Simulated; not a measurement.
# Na2As4In2Rb4, r2SCAN: a self-consistent calculation at fixed positions

Program: an electronic-structure code (development build), plane waves with its own PAW datasets. The cell is a known structure type with other elements put in, at an estimated volume, with no exact symmetry. It was generated, and needn't be a real material.

## Input

Lengths are in Å, energies in eV and positions fractional. Keys for the starting density, mixing and convergence are left out.

```yaml
crystal:
  lattice:
    - [-0.08314805, -0.01917321, 7.03324544]
    - [7.0192674, 0.0067493, -0.083001]
    - [3.55882776, 7.9660843, -3.57973035]
  atoms:
    - { symbol: Na, position: [0.257344, 0.96657, 0.018181] }
    - { symbol: Na, position: [0.750968, 0.002311, 0.991261] }
    - { symbol: As, position: [0.599277, 0.629751, 0.191875] }
    - { symbol: As, position: [0.388474, 0.382556, 0.789505] }
    - { symbol: As, position: [0.897328, 0.831006, 0.790974] }
    - { symbol: As, position: [0.085588, 0.18537, 0.196082] }
    - { symbol: In, position: [0.765364, 0.512154, 0.000398] }
    - { symbol: In, position: [0.269506, 0.510344, 0.004894] }
    - { symbol: Rb, position: [0.829204, 0.416138, 0.646154] }
    - { symbol: Rb, position: [0.175154, 0.582954, 0.360549] }
    - { symbol: Rb, position: [0.685409, 0.063222, 0.353818] }
    - { symbol: Rb, position: [0.341644, 0.925796, 0.655708] }
kpoints:
  mp_grid: { grid: [3, 3, 3], shift: [0.0, 0.5, 0.5] }
magnetization:
  spin_polarized: false
scf:
  occupations: { method: fermi_dirac }
  lower_state_search: "off"
hamiltonian:
  pseudopotentials: { kind: paw }
  xc: r2scan
basis:
  ecutwfc: 500
```

## Result

- Free energy: -46778.4937 eV per cell, -3898.2078 eV per atom (its zero depends on the PAW datasets)
- Energy extrapolated to zero smearing: -46778.4932 eV per cell
- Valence electrons: 140
- k-points at the start of the run: 14
- Spin: not polarised

Electrons near each atom are the smooth valence density's integral over a sphere (radii in Å: Na 1.40, As 1.40, In 1.40, Rb 1.40). The spheres may overlap, only waves up to 11 Å⁻¹ are summed, and the values aren't ionic charges.

| Atom | Electrons |
|---|---|
| Na 1 | 8.28 |
| Na 2 | 8.27 |
| As 3 | 14.04 |
| As 4 | 13.94 |
| As 5 | 13.98 |
| As 6 | 13.97 |
| In 7 | 11.35 |
| In 8 | 11.34 |
| Rb 9 | 7.47 |
| Rb 10 | 7.47 |
| Rb 11 | 7.46 |
| Rb 12 | 7.47 |

Long-wave Fourier components of the smooth valence density, as its integral over the cell times exp(-iG·r), in electrons:

| h k l | d, Å | Re | Im |
|---|---|---|---|
| 0 0 1 | 7.953 | 38.6 | 0.50 |
| 1 0 -1 | 6.444 | -0.83 | 1.16 |
| 0 1 1 | 6.425 | -12.8 | 3.20 |
| 1 0 0 | 6.418 | 0.46 | 0.90 |
| 0 1 0 | 6.416 | -13.2 | 3.67 |
| 1 -1 -1 | 5.027 | -0.34 | -0.16 |
| 1 1 0 | 4.910 | 1.28 | 0.09 |
| 1 -1 -2 | 4.259 | -27.8 | -0.17 |
| 1 0 -2 | 4.245 | 0.69 | -0.89 |
| 1 -1 0 | 4.239 | 24.8 | 5.62 |
| 0 1 2 | 4.234 | -3.17 | 3.94 |
| 0 1 -1 | 4.227 | -2.14 | 2.66 |
| 1 0 1 | 4.223 | -0.58 | -0.60 |
| 1 1 -1 | 4.182 | 30.3 | -1.86 |

This state isn't known to be the ground state.
